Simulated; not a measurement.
# Ba4Ru4S8, PBE +U: a self-consistent calculation at fixed positions

Program: an electronic-structure code (development build), plane waves with its own PAW datasets. The cell is a known structure type with other elements put in, at an estimated volume. It was generated, and needn't be a real material.

## Input

Lengths are in Å, energies in eV and positions fractional. Keys for the starting density, mixing and convergence are left out.

```yaml
crystal:
  lattice:
    - [4.66339701, 9.11964514, 0.0]
    - [4.66339701, -9.11964514, 0.0]
    - [0.03534761, 0.0, 4.66697856]
  atoms:
    - { symbol: Ba, position: [0.4738, 0.2762, 0.25] }
    - { symbol: Ba, position: [0.9738, 0.7762, 0.25] }
    - { symbol: Ba, position: [0.0262, 0.2238, 0.75] }
    - { symbol: Ba, position: [0.5262, 0.7238, 0.75] }
    - { symbol: Ru, position: [0.1719, 0.5781, 0.25], spin: 0.24 }
    - { symbol: Ru, position: [0.6719, 0.0781, 0.25], spin: 0.24 }
    - { symbol: Ru, position: [0.3281, 0.9219, 0.75], spin: 0.24 }
    - { symbol: Ru, position: [0.8281, 0.4219, 0.75], spin: 0.24 }
    - { symbol: S, position: [0.2995, 0.4505, 0.25] }
    - { symbol: S, position: [0.7995, 0.9505, 0.25] }
    - { symbol: S, position: [0.2005, 0.0495, 0.75] }
    - { symbol: S, position: [0.7005, 0.5495, 0.75] }
    - { symbol: S, position: [0.375, 0.875, 0.25] }
    - { symbol: S, position: [0.875, 0.375, 0.25] }
    - { symbol: S, position: [0.125, 0.625, 0.75] }
    - { symbol: S, position: [0.625, 0.125, 0.75] }
kpoints:
  mp_grid: { grid: [2, 2, 4], shift: [0.0, 0.0, 0.5] }
magnetization:
  spin_polarized: true
scf:
  occupations: { method: fermi_dirac, width: 0.0326 }
hamiltonian:
  pseudopotentials: { kind: paw }
  xc: pbe
  hubbard:
    projectors: all-electron-ortho-atomic
    sites:
      - { species: Ru, l: d, u_eff: 3.62 }
      - { species: S, l: p, u_eff: 0.0 }
    v: [{ species: [Ru, S], l: [d, p], v: 0.97, r_cut: 2.793 }]
basis:
  ecutwfc: 420
```

## Result

- Free energy: -54536.5555 eV per cell, -3408.5347 eV per atom (its zero depends on the PAW datasets)
- Energy extrapolated to zero smearing: -54536.5554 eV per cell
- Valence electrons: 152
- k-points at the start of the run: 8 (the crystal's symmetry wasn't imposed)
- Spin: collinear
- Total spin moment of the cell: about 0.0 μB

Electrons near each atom are the smooth valence density's integral over a sphere (radii in Å: Ba 1.40, Ru 1.40, S 1.32). The spheres may overlap, only waves up to 11 Å⁻¹ are summed, and the values aren't ionic charges. The spin moments are the program's own, from other spheres that don't overlap.

| Atom | Electrons | Spin moment, μB |
|---|---|---|
| Ba 1 | 7.33 | 0.00 |
| Ba 2 | 7.32 | 0.00 |
| Ba 3 | 7.33 | 0.00 |
| Ba 4 | 7.32 | 0.00 |
| Ru 5 | 15.13 | 1.05 |
| Ru 6 | 15.12 | -1.04 |
| Ru 7 | 15.13 | 1.05 |
| Ru 8 | 15.12 | -1.04 |
| S 9 | 5.38 | 0.10 |
| S 10 | 5.38 | -0.10 |
| S 11 | 5.38 | 0.10 |
| S 12 | 5.38 | -0.10 |
| S 13 | 5.44 | -0.02 |
| S 14 | 5.44 | 0.02 |
| S 15 | 5.44 | -0.02 |
| S 16 | 5.44 | 0.02 |

Long-wave Fourier components of the smooth valence density, as its integral over the cell times exp(-iG·r), in electrons:

| h k l | d, Å | Re | Im |
|---|---|---|---|
| 1 -1 0 | 9.120 | -47.9 | 0.00 |
| 1 1 0 | 4.663 | -0.02 | 0.00 |
| 2 -2 0 | 4.560 | 12.0 | 0.00 |
| 1 -1 1 | 4.155 | 19.6 | 0.00 |
| 1 -1 -1 | 4.155 | -19.6 | 0.00 |
| 0 2 0 | 4.152 | 19.8 | 0.00 |
| 2 0 0 | 4.152 | -19.8 | 0.00 |
| 0 1 1 | 4.080 | 0.00 | -0.08 |
| 0 1 -1 | 4.057 | 0.00 | -0.04 |
| 1 1 1 | 3.311 | 58.4 | 0.00 |
| 1 1 -1 | 3.286 | -57.7 | 0.00 |
| 2 -2 1 | 3.261 | -36.3 | 0.00 |
| 2 -2 -1 | 3.261 | 36.3 | 0.00 |
| 1 -3 0 | 3.260 | -36.3 | 0.00 |

A later search on this cell and these settings reached a state 1.0 meV per atom lower, so the state above isn't the ground state.
